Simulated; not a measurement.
# SnLiMgPd, a composed functional: a self-consistent calculation at fixed positions

Program: an electronic-structure code (development build), plane waves with its own PAW datasets. The cell is strained, with displaced atoms. It was generated, and needn't be a real material.

## Input

Lengths are in Å, energies in eV and positions fractional. Keys for the starting density, mixing and convergence are left out.

```yaml
crystal:
  lattice:
    - [-0.236516, 3.185517, 3.299871]
    - [3.132612, -0.051745, 3.115101]
    - [3.15349, 3.021624, -0.072623]
  atoms:
    - { symbol: Sn, position: [0.999775, 0.070895, 0.893412], spin: 0.0 }
    - { symbol: Li, position: [0.733508, 0.786676, 0.7352], spin: 0.0 }
    - { symbol: Mg, position: [0.4995, 0.577238, 0.510828], spin: 0.0 }
    - { symbol: Pd, position: [0.243273, 0.318955, 0.192519], spin: 1.0 }
kpoints:
  mp_grid: { grid: [3, 3, 3], shift: [0, 0, 0] }
magnetization:
  spin_polarized: true
scf:
  occupations: { method: fermi_dirac, width: 0.0117 }
hamiltonian:
  pseudopotentials: { kind: paw }
  xc: { exchange: pbe, correlation: pbe, exx: { coeff: 0.249 } }
basis:
  ecutwfc: 420
```

## Result

The hybrid ran on the mesh above. Its free energy and density were then corrected to a 5×5×5 mesh, by adding the change that a PBE run showed between the two meshes.

- Free energy: -15133.2384 eV per cell, -3783.3096 eV per atom (its zero depends on the PAW datasets)
- Valence electrons: 45
- k-points at the start of the run: 14
- Spin: collinear, with every site's spin moment under 0.01 μB

Electrons near each atom are the smooth valence density's integral over a sphere (radii in Å: Sn 1.40, Li 1.40, Mg 1.40, Pd 1.40). The spheres may overlap, only waves up to 11 Å⁻¹ are summed, and the values aren't ionic charges.

| Atom | Electrons |
|---|---|
| Sn 1 | 12.42 |
| Li 2 | 2.97 |
| Mg 3 | 9.12 |
| Pd 4 | 17.49 |

Long-wave Fourier components of the smooth valence density, as the integral over the cell of the density times exp(-iG·r), in electrons:

| h k l | d, Å | Re | Im |
|---|---|---|---|
| 1 0 0 | 3.929 | 2.42 | -11.8 |
| 0 0 1 | 3.668 | 4.35 | -4.02 |
| 0 1 0 | 3.646 | -3.39 | -10.6 |
| 1 1 1 | 3.568 | 2.92 | 17.3 |
| 0 1 1 | 3.248 | 0.41 | -0.78 |
| 1 1 0 | 3.235 | 0.97 | -2.16 |
| 1 0 1 | 3.123 | 0.82 | -0.32 |
| 1 0 -1 | 2.386 | 21.8 | -6.42 |
| 1 -1 0 | 2.329 | 20.7 | 10.3 |
| 2 1 1 | 2.283 | 21.7 | -1.62 |
| 0 1 -1 | 2.212 | 15.5 | -14.3 |
| 1 2 1 | 2.208 | 17.9 | -10.7 |
| 1 1 2 | 2.181 | 17.9 | 3.82 |
| 1 -1 -1 | 2.039 | -0.24 | 1.83 |

This state isn't known to be the ground state.
